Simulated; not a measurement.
# ZrCo3B2, PBE0: a self-consistent calculation at fixed positions

Program: an electronic-structure code (development build), plane waves with its own PAW datasets. The cell matches entry 1510632 of the Crystallography Open Database, at 1.015 times its volume per atom.

## Input

Lengths are in Å, energies in eV and positions fractional. Keys for the starting density, mixing and convergence are left out.

```yaml
crystal:
  lattice:
    - [2.443726, 4.232656, 0.0]
    - [-2.443726, 4.232656, 0.0]
    - [0.0, 0.0, 3.058301]
  atoms:
    - { symbol: Zr, position: [0.0, 0.0, 0.0] }
    - { symbol: Co, position: [0.5, 0.5, 0.5] }
    - { symbol: Co, position: [0.5, 0.0, 0.5] }
    - { symbol: Co, position: [0.0, 0.5, 0.5] }
    - { symbol: B, position: [0.3333, 0.3334, 0.0] }
    - { symbol: B, position: [0.6666, 0.6667, 0.0] }
kpoints:
  mp_grid: { grid: [3, 3, 4], shift: [0, 0, 0] }
magnetization:
  spin_polarized: false
scf:
  occupations: { method: fermi_dirac }
hamiltonian:
  pseudopotentials: { kind: paw }
  xc: pbe0
basis:
  ecutwfc: 420
```

## Result

The hybrid ran on the mesh above. Its free energy and density were then corrected to a 4×4×6 mesh, by adding the change that a PBE run showed between the two meshes.

- Free energy: -19872.2818 eV per cell, -3312.0470 eV per atom (its zero depends on the PAW datasets)
- Valence electrons: 69
- k-points at the start of the run: 12
- Spin: not polarised

Electrons near each atom are the smooth valence density's integral over a sphere (radii in Å: Zr 1.40, Co 1.39, B 1.15). The spheres may overlap, only waves up to 11 Å⁻¹ are summed, and the values aren't ionic charges.

| Atom | Electrons |
|---|---|
| Zr 1 | 9.82 |
| Co 2 | 17.57 |
| Co 3 | 17.57 |
| Co 4 | 17.57 |
| B 5 | 3.06 |
| B 6 | 3.06 |

Long-wave Fourier components of the smooth valence density, as its integral over the cell times exp(-iG·r), in electrons:

| h k l | d, Å | Re | Im |
|---|---|---|---|
| 0 1 0 | 4.233 | -8.47 | 0.00 |
| 1 0 0 | 4.233 | -8.47 | 0.00 |
| 1 1 0 | 4.233 | -8.48 | 0.00 |
| 0 0 1 | 3.058 | -29.6 | 0.00 |
| 0 1 1 | 2.479 | 14.9 | 0.00 |
| 0 1 -1 | 2.479 | 14.9 | 0.00 |
| 1 0 1 | 2.479 | 14.9 | 0.00 |
| 1 0 -1 | 2.479 | 14.9 | 0.00 |
| 1 1 1 | 2.479 | 14.9 | 0.00 |
| 1 1 -1 | 2.479 | 14.9 | 0.00 |
| 1 -1 0 | 2.444 | -5.08 | 0.00 |
| 1 2 0 | 2.444 | -5.08 | 0.00 |
| 2 1 0 | 2.444 | -5.08 | 0.00 |
| 0 2 0 | 2.116 | 32.9 | 0.00 |

This state isn't known to be the ground state.
